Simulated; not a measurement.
# Ca2K2C2O6HSiGaZr, PBE: a self-consistent calculation at fixed positions

Program: an electronic-structure code (development build), plane waves with its own PAW datasets. The cell is a stack of two films. It was generated, and needn't be a real material.

## Input

Lengths are in Å, energies in eV and positions fractional. Keys for the starting density, mixing and convergence are left out.

```yaml
crystal:
  lattice:
    - [4.566495, -0.015934, 0.001671]
    - [-2.265489, -5.066191, 0.014558]
    - [0.00605, -0.050009, 16.522882]
  atoms:
    - { symbol: Ca, position: [0.809192, 0.263852, 0.52033] }
    - { symbol: Ca, position: [0.449213, 0.590827, 0.117743] }
    - { symbol: K, position: [0.763329, 0.261966, 0.275095] }
    - { symbol: K, position: [0.402002, 0.586135, 0.669601] }
    - { symbol: C, position: [0.128575, 0.955457, 0.61491] }
    - { symbol: C, position: [0.127724, 0.941306, 0.210318] }
    - { symbol: O, position: [0.987025, 0.105243, 0.612561] }
    - { symbol: O, position: [0.241999, 0.214247, 0.21208] }
    - { symbol: O, position: [0.404556, 0.0757, 0.605754] }
    - { symbol: O, position: [0.248855, 0.80731, 0.215149] }
    - { symbol: O, position: [0.005776, 0.666674, 0.60868] }
    - { symbol: O, position: [0.85343, 0.818382, 0.20783] }
    - { symbol: H, position: [0.895546, 0.13284, 0.862742] }
    - { symbol: Si, position: [0.189499, 0.691366, 0.848035] }
    - { symbol: Ga, position: [0.10089, 0.542343, 0.956242] }
    - { symbol: Zr, position: [0.492286, 0.289213, 0.835462] }
kpoints:
  mp_grid: { grid: [4, 4, 1], shift: [0.0, 0.0, 0.0] }
magnetization:
  spin_polarized: false
scf:
  occupations: { method: fermi_dirac }
  lower_state_search: "off"
hamiltonian:
  pseudopotentials: { kind: paw }
  xc: pbe
basis:
  ecutwfc: 420
```

## Result

- Free energy: -19229.3889 eV per cell, -1201.8368 eV per atom (its zero depends on the PAW datasets)
- Energy extrapolated to zero smearing: -19229.2917 eV per cell
- Valence electrons: 112
- k-points at the start of the run: 10
- Spin: not polarised

Electrons near each atom are the smooth valence density's integral over a sphere (radii in Å: Ca 1.40, K 1.40, C 1.06, O 0.95, H 0.66, Si 1.40, Ga 1.40, Zr 1.40). The spheres may overlap, only waves up to 11 Å⁻¹ are summed, and the values aren't ionic charges.

| Atom | Electrons |
|---|---|
| Ca 1 | 8.53 |
| Ca 2 | 8.37 |
| K 3 | 7.89 |
| K 4 | 7.97 |
| C 5 | 6.12 |
| C 6 | 7.20 |
| O 7 | 6.07 |
| O 8 | 5.84 |
| O 9 | 6.17 |
| O 10 | 6.34 |
| O 11 | 5.73 |
| O 12 | 6.22 |
| H 13 | 0.56 |
| Si 14 | 3.58 |
| Ga 15 | 12.24 |
| Zr 16 | 9.71 |

Long-wave Fourier components of the smooth valence density, as its integral over the cell times exp(-iG·r), in electrons:

| h k l | d, Å | Re | Im |
|---|---|---|---|
| 0 0 1 | 16.523 | 1.61 | 3.86 |
| 0 0 2 | 8.261 | -13.3 | -26.0 |
| 0 0 3 | 5.508 | -10.3 | 45.5 |
| 0 1 0 | 5.074 | -9.42 | -4.97 |
| 0 1 1 | 4.859 | -13.3 | 3.27 |
| 0 1 -1 | 4.842 | -22.2 | 18.3 |
| 0 1 2 | 4.335 | 2.45 | -10.6 |
| 0 1 -2 | 4.312 | -24.0 | 7.30 |
| 1 0 0 | 4.175 | 6.73 | -14.0 |
| 1 -1 0 | 4.153 | -9.45 | -3.67 |
| 0 0 4 | 4.131 | -6.99 | 6.86 |
| 1 0 1 | 4.051 | 0.74 | -15.5 |
| 1 0 -1 | 4.045 | -9.47 | -8.95 |
| 1 -1 -1 | 4.030 | 0.37 | 8.15 |

This state isn't known to be the ground state.
